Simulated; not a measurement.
# Ir6Ti2, r2SCAN0: a self-consistent calculation at fixed positions

Program: an electronic-structure code (development build), plane waves with its own PAW datasets. The cell is a known structure type with other elements put in, at an estimated volume. It was generated, and needn't be a real material.

## Input

Lengths are in Å, energies in eV and positions fractional. Keys for the starting density, mixing and convergence are left out.

```yaml
crystal:
  lattice:
    - [2.721314, 4.713453, 0.0]
    - [-2.721314, 4.713453, 0.0]
    - [0.0, 0.0, 4.34954]
  atoms:
    - { symbol: Ir, position: [0.833, 0.833, 0.25] }
    - { symbol: Ir, position: [0.167, 0.666, 0.75] }
    - { symbol: Ir, position: [0.334, 0.833, 0.25] }
    - { symbol: Ir, position: [0.167, 0.167, 0.75] }
    - { symbol: Ir, position: [0.833, 0.334, 0.25] }
    - { symbol: Ir, position: [0.666, 0.167, 0.75] }
    - { symbol: Ti, position: [0.3333, 0.3334, 0.25] }
    - { symbol: Ti, position: [0.6666, 0.6667, 0.75] }
kpoints:
  mp_grid: { grid: [2, 2, 3], shift: [0, 0, 0] }
magnetization:
  spin_polarized: false
scf:
  occupations: { method: fermi_dirac }
hamiltonian:
  pseudopotentials: { kind: paw }
  xc: r2scan0
basis:
  ecutwfc: 500
```

## Result

The hybrid ran on the mesh above. Its free energy and density were then corrected to a 4×4×4 mesh, by adding the change that an r2SCAN run showed between the two meshes.

- Free energy: -76681.4187 eV per cell, -9585.1773 eV per atom (its zero depends on the PAW datasets)
- Valence electrons: 126
- k-points at the start of the run: 6
- Spin: not polarised

Electrons near each atom are the smooth valence density's integral over a sphere (radii in Å: Ir 1.40, Ti 1.40). The spheres may overlap, only waves up to 11 Å⁻¹ are summed, and the values aren't ionic charges.

| Atom | Electrons |
|---|---|
| Ir 1 | 16.32 |
| Ir 2 | 16.32 |
| Ir 3 | 16.32 |
| Ir 4 | 16.32 |
| Ir 5 | 16.32 |
| Ir 6 | 16.32 |
| Ti 7 | 11.26 |
| Ti 8 | 11.26 |

Long-wave Fourier components of the smooth valence density, as the integral over the cell of the density times exp(-iG·r), in electrons:

| h k l | d, Å | Re | Im |
|---|---|---|---|
| 1 0 0 | 4.713 | 3.77 | 0.00 |
| 0 1 0 | 4.713 | 3.77 | 0.00 |
| 1 1 0 | 4.713 | 3.77 | 0.00 |
| 0 1 1 | 3.196 | 5.25 | 0.00 |
| 0 1 -1 | 3.196 | -5.25 | 0.00 |
| 1 0 1 | 3.196 | 5.25 | 0.00 |
| 1 0 -1 | 3.196 | -5.25 | 0.00 |
| 1 1 1 | 3.196 | -5.24 | 0.00 |
| 1 1 -1 | 3.196 | 5.24 | 0.00 |
| 1 -1 0 | 2.721 | -4.71 | 0.01 |
| 2 1 0 | 2.721 | -4.68 | 0.00 |
| 1 2 0 | 2.721 | -4.68 | 0.00 |
| 2 0 0 | 2.357 | -27.9 | 0.00 |
| 0 2 0 | 2.357 | -27.9 | 0.00 |

This state isn't known to be the ground state.
